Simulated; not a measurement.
# CaHfO3, r2SCAN: a self-consistent calculation at fixed positions

Program: an electronic-structure code (development build), plane waves with its own PAW datasets. The cell is a known structure type with other elements put in, at an estimated volume, with no exact symmetry. It was generated, and needn't be a real material.

## Input

Lengths are in Å, energies in eV and positions fractional. Keys for the starting density, mixing and convergence are left out.

```yaml
crystal:
  lattice:
    - [3.90761542, -0.05170461, -0.07769648]
    - [-0.05170461, 3.81981325, -0.13158356]
    - [-0.07769648, -0.13158356, 3.93944442]
  atoms:
    - { symbol: Ca, position: [0.006874, 0.999927, 1.4e-05] }
    - { symbol: Hf, position: [0.482621, 0.510658, 0.502225] }
    - { symbol: O, position: [0.50385, 0.491875, 0.021217] }
    - { symbol: O, position: [0.004295, 0.50584, 0.508169] }
    - { symbol: O, position: [0.505817, 0.993554, 0.50288] }
kpoints:
  mp_grid: { grid: [5, 5, 5], shift: [0.0, 0.5, 0.5] }
magnetization:
  spin_polarized: false
scf:
  occupations: { method: fermi_dirac }
  lower_state_search: "off"
hamiltonian:
  pseudopotentials: { kind: paw }
  xc: r2scan
basis:
  ecutwfc: 500
```

## Result

- Free energy: -19268.7549 eV per cell, -3853.7510 eV per atom (its zero depends on the PAW datasets)
- Energy extrapolated to zero smearing: -19268.7549 eV per cell
- Valence electrons: 54
- k-points at the start of the run: 63
- Spin: not polarised

Electrons near each atom are the smooth valence density's integral over a sphere (radii in Å: Ca 1.40, Hf 1.40, O 0.95). The spheres may overlap, only waves up to 11 Å⁻¹ are summed, and the values aren't ionic charges.

| Atom | Electrons |
|---|---|
| Ca 1 | 8.35 |
| Hf 2 | 25.60 |
| O 3 | 5.90 |
| O 4 | 5.92 |
| O 5 | 5.97 |

Long-wave Fourier components of the smooth valence density, as the integral over the cell of the density times exp(-iG·r), in electrons:

| h k l | d, Å | Re | Im |
|---|---|---|---|
| 0 0 1 | 3.930 | -18.6 | -0.05 |
| 1 0 0 | 3.904 | -18.4 | -2.30 |
| 0 1 0 | 3.812 | -18.3 | 1.46 |
| 0 1 -1 | 2.835 | 17.7 | -1.91 |
| 1 0 -1 | 2.828 | 17.5 | 1.16 |
| 1 -1 0 | 2.768 | 17.1 | 2.64 |
| 1 0 1 | 2.715 | 17.1 | 2.11 |
| 1 1 0 | 2.689 | 17.0 | 0.85 |
| 0 1 1 | 2.647 | 16.7 | -1.42 |
| 1 1 -1 | 2.303 | 1.15 | -0.36 |
| 1 -1 1 | 2.285 | 1.22 | -3.73 |
| 1 -1 -1 | 2.241 | 1.28 | -2.59 |
| 1 1 1 | 2.144 | 0.80 | -1.34 |
| 0 0 2 | 1.965 | 24.4 | -1.58 |

This state isn't known to be the ground state.
